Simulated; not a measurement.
# Yb3Se3, a composed functional: a self-consistent calculation at fixed positions

Program: an electronic-structure code (development build), plane waves with its own PAW datasets. The cell is a slab in vacuum. It was generated, and needn't be a real material.

## Input

Lengths are in Å, energies in eV and positions fractional. Keys for the starting density, mixing and convergence are left out.

```yaml
crystal:
  lattice:
    - [4.039753, 0.0, 0.0]
    - [-2.01574, 3.512511, 0.0]
    - [0.0, 0.0, 25.17542291]
  atoms:
    - { symbol: Yb, position: [0.806823, 0.253674, 0.40419259] }
    - { symbol: Yb, position: [0.125817, 0.910827, 0.53086922] }
    - { symbol: Yb, position: [0.372504, 0.606759, 0.66236913] }
    - { symbol: Se, position: [0.158763, 0.993369, 0.33763087] }
    - { symbol: Se, position: [0.407434, 0.615855, 0.47538762] }
    - { symbol: Se, position: [0.778621, 0.348422, 0.59778975] }
kpoints:
  mp_grid: { grid: [5, 5, 1], shift: [0.5, 0.5, 0.0] }
magnetization:
  spin_polarized: false
scf:
  occupations: { method: fermi_dirac, width: 0.014 }
  lower_state_search: "off"
hamiltonian:
  pseudopotentials: { kind: paw }
  xc:
    exchange: { pbe: { weight: 1.0, kappa: 1.185, mu: 0.1661 } }
    correlation: lda
efield:
  axis: 3
  dipole_correction: true
basis:
  ecutwfc: 420
```

## Result

- Free energy: -57879.6243 eV per cell, -9646.6040 eV per atom (its zero depends on the PAW datasets)
- Energy extrapolated to zero smearing: -57879.6216 eV per cell
- Valence electrons: 120
- k-points at the start of the run: 13
- Spin: not polarised

Electrons near each atom are the smooth valence density's integral over a sphere (radii in Å: Yb 1.40, Se 1.40). The spheres may overlap, only waves up to 11 Å⁻¹ are summed, and the values aren't ionic charges.

| Atom | Electrons |
|---|---|
| Yb 1 | 22.06 |
| Yb 2 | 22.31 |
| Yb 3 | 22.09 |
| Se 4 | 14.96 |
| Se 5 | 15.39 |
| Se 6 | 15.33 |

Long-wave Fourier components of the smooth valence density, as its integral over the cell times exp(-iG·r), in electrons:

| h k l | d, Å | Re | Im |
|---|---|---|---|
| 0 0 1 | 25.175 | -92.4 | 4.52 |
| 0 0 2 | 12.588 | 32.4 | -3.86 |
| 0 0 3 | 8.392 | 14.5 | -1.02 |
| 0 0 4 | 6.294 | -21.3 | 4.10 |
| 0 0 5 | 5.035 | -0.32 | -0.62 |
| 0 0 6 | 4.196 | 19.0 | -8.25 |
| 0 0 7 | 3.596 | -16.0 | 16.3 |
| 0 1 0 | 3.513 | -3.23 | 1.49 |
| 1 0 0 | 3.504 | 5.03 | -13.7 |
| 1 -1 0 | 3.500 | -12.9 | 2.32 |
| 0 1 1 | 3.479 | -12.9 | -22.2 |
| 0 1 -1 | 3.479 | 15.1 | 20.9 |
| 1 0 1 | 3.470 | 0.17 | -6.76 |
| 1 0 -1 | 3.470 | -12.6 | 21.9 |

This state isn't known to be the ground state.
